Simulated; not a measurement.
# BeLi, PBE: a self-consistent calculation at fixed positions

Program: an electronic-structure code (development build), plane waves with its own PAW datasets. The cell is a crystal's, with a point defect. It was generated, and needn't be a real material.

## Input

Lengths are in Å, energies in eV and positions fractional. Keys for the starting density, mixing and convergence are left out.

```yaml
crystal:
  lattice:
    - [1.306556, 2.108105, -0.008504]
    - [-1.229136, 2.063406, 0.004634]
    - [-0.020578, -0.0035, 3.950412]
  atoms:
    - { symbol: Be, position: [0.335071, 0.271132, 0.266097] }
    - { symbol: Li, position: [0.712255, 0.672477, 0.79391] }
kpoints:
  mp_grid: { grid: [8, 8, 5], shift: [0.0, 0.5, 0.0] }
magnetization:
  spin_polarized: false
scf:
  occupations: { method: fermi_dirac }
  lower_state_search: "off"
hamiltonian:
  pseudopotentials: { kind: paw }
  xc: pbe
basis:
  ecutwfc: 420
```

## Result

- Free energy: -296.7937 eV per cell, -148.3969 eV per atom (its zero depends on the PAW datasets)
- Energy extrapolated to zero smearing: -296.7838 eV per cell
- Valence electrons: 5
- k-points at the start of the run: 160
- Spin: not polarised

Electrons near each atom are the smooth valence density's integral over a sphere (radii in Å: Be 1.31, Li 1.40). The spheres may overlap, only waves up to 11 Å⁻¹ are summed, and the values aren't ionic charges.

| Atom | Electrons |
|---|---|
| Be 1 | 1.77 |
| Li 2 | 3.17 |

Long-wave Fourier components of the smooth valence density, as its integral over the cell times exp(-iG·r), in electrons:

| h k l | d, Å | Re | Im |
|---|---|---|---|
| 0 0 1 | 3.950 | 0.51 | 1.11 |
| 1 0 0 | 2.201 | -0.41 | 1.44 |
| 0 1 0 | 2.132 | -0.72 | 1.32 |
| 1 1 0 | 2.085 | -1.14 | -1.01 |
| 0 0 2 | 1.975 | -1.24 | 0.75 |
| 1 0 -1 | 1.931 | 1.26 | 0.71 |
| 1 0 1 | 1.915 | -1.45 | 0.05 |
| 0 1 1 | 1.882 | -1.38 | -0.31 |
| 0 1 -1 | 1.870 | 1.01 | 0.98 |
| 1 1 -1 | 1.845 | -1.19 | 0.81 |
| 1 1 1 | 1.843 | 0.60 | -1.31 |
| 1 0 -2 | 1.477 | 0.85 | -0.90 |
| 1 0 2 | 1.463 | -0.40 | -1.18 |
| 0 1 2 | 1.455 | -0.09 | -1.24 |

This state isn't known to be the ground state.
